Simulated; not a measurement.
# LiPbF6, PBE: a self-consistent calculation at fixed positions

Program: an electronic-structure code (development build), plane waves with its own PAW datasets. The cell is a known structure type with other elements put in, then strained and with its atoms displaced. It was generated, and needn't be a real material.

## Input

Lengths are in Å, energies in eV and positions fractional. Keys for the starting density, mixing and convergence are left out.

```yaml
crystal:
  lattice:
    - [2.715255, 4.752303, 0.032835]
    - [-2.722604, 4.756546, -0.079293]
    - [-2.619534, 1.562856, 4.825753]
  atoms:
    - { symbol: Li, position: [0.479196, 0.028691, 0.491985] }
    - { symbol: Pb, position: [0.029017, 0.989895, 0.983065] }
    - { symbol: F, position: [0.203085, 0.15501, 0.734479] }
    - { symbol: F, position: [0.633638, 0.504725, 0.735484] }
    - { symbol: F, position: [0.876809, 0.877494, 0.773982] }
    - { symbol: F, position: [0.75862, 0.860692, 0.231331] }
    - { symbol: F, position: [0.348371, 0.529556, 0.242393] }
    - { symbol: F, position: [0.12676, 0.147391, 0.254748] }
kpoints:
  mp_grid: { grid: [4, 5, 4], shift: [0.5, 0.0, 0.5] }
magnetization:
  spin_polarized: false
scf:
  occupations: { method: methfessel_paxton, width: 0.2897 }
  lower_state_search: "off"
hamiltonian:
  pseudopotentials: { kind: paw }
  xc: pbe
basis:
  ecutwfc: 420
```

## Result

- Free energy: -16957.9063 eV per cell, -2119.7383 eV per atom (its zero depends on the PAW datasets)
- Energy extrapolated to zero smearing: -16957.9033 eV per cell
- Valence electrons: 59
- k-points at the start of the run: 40
- Spin: not polarised

Electrons near each atom are the smooth valence density's integral over a sphere (radii in Å: Li 1.40, Pb 1.40, F 0.96). The spheres may overlap, only waves up to 11 Å⁻¹ are summed, and the values aren't ionic charges.

| Atom | Electrons |
|---|---|
| Li 1 | 2.82 |
| Pb 2 | 12.57 |
| F 3 | 6.77 |
| F 4 | 6.55 |
| F 5 | 6.70 |
| F 6 | 6.55 |
| F 7 | 6.69 |
| F 8 | 6.55 |

Long-wave Fourier components of the smooth valence density, as its integral over the cell times exp(-iG·r), in electrons:

| h k l | d, Å | Re | Im |
|---|---|---|---|
| 0 0 1 | 4.886 | 8.65 | 0.91 |
| 1 1 0 | 4.535 | 6.94 | -2.03 |
| 1 0 0 | 4.530 | 10.9 | -2.39 |
| 0 1 1 | 4.441 | 10.1 | 4.02 |
| 0 1 0 | 4.044 | 14.5 | 0.52 |
| 1 1 1 | 3.971 | 16.6 | 3.79 |
| 1 0 -1 | 3.911 | 17.5 | -2.00 |
| 1 0 1 | 2.938 | 4.01 | 1.93 |
| 1 1 -1 | 2.916 | 3.57 | -0.42 |
| 0 1 2 | 2.840 | 5.23 | 3.13 |
| 1 2 1 | 2.739 | -6.03 | 2.20 |
| 2 1 0 | 2.736 | -6.54 | -2.69 |
| 1 -1 -1 | 2.717 | -5.15 | -3.01 |
| 0 1 -1 | 2.537 | 4.04 | 1.40 |

This state isn't known to be the ground state.
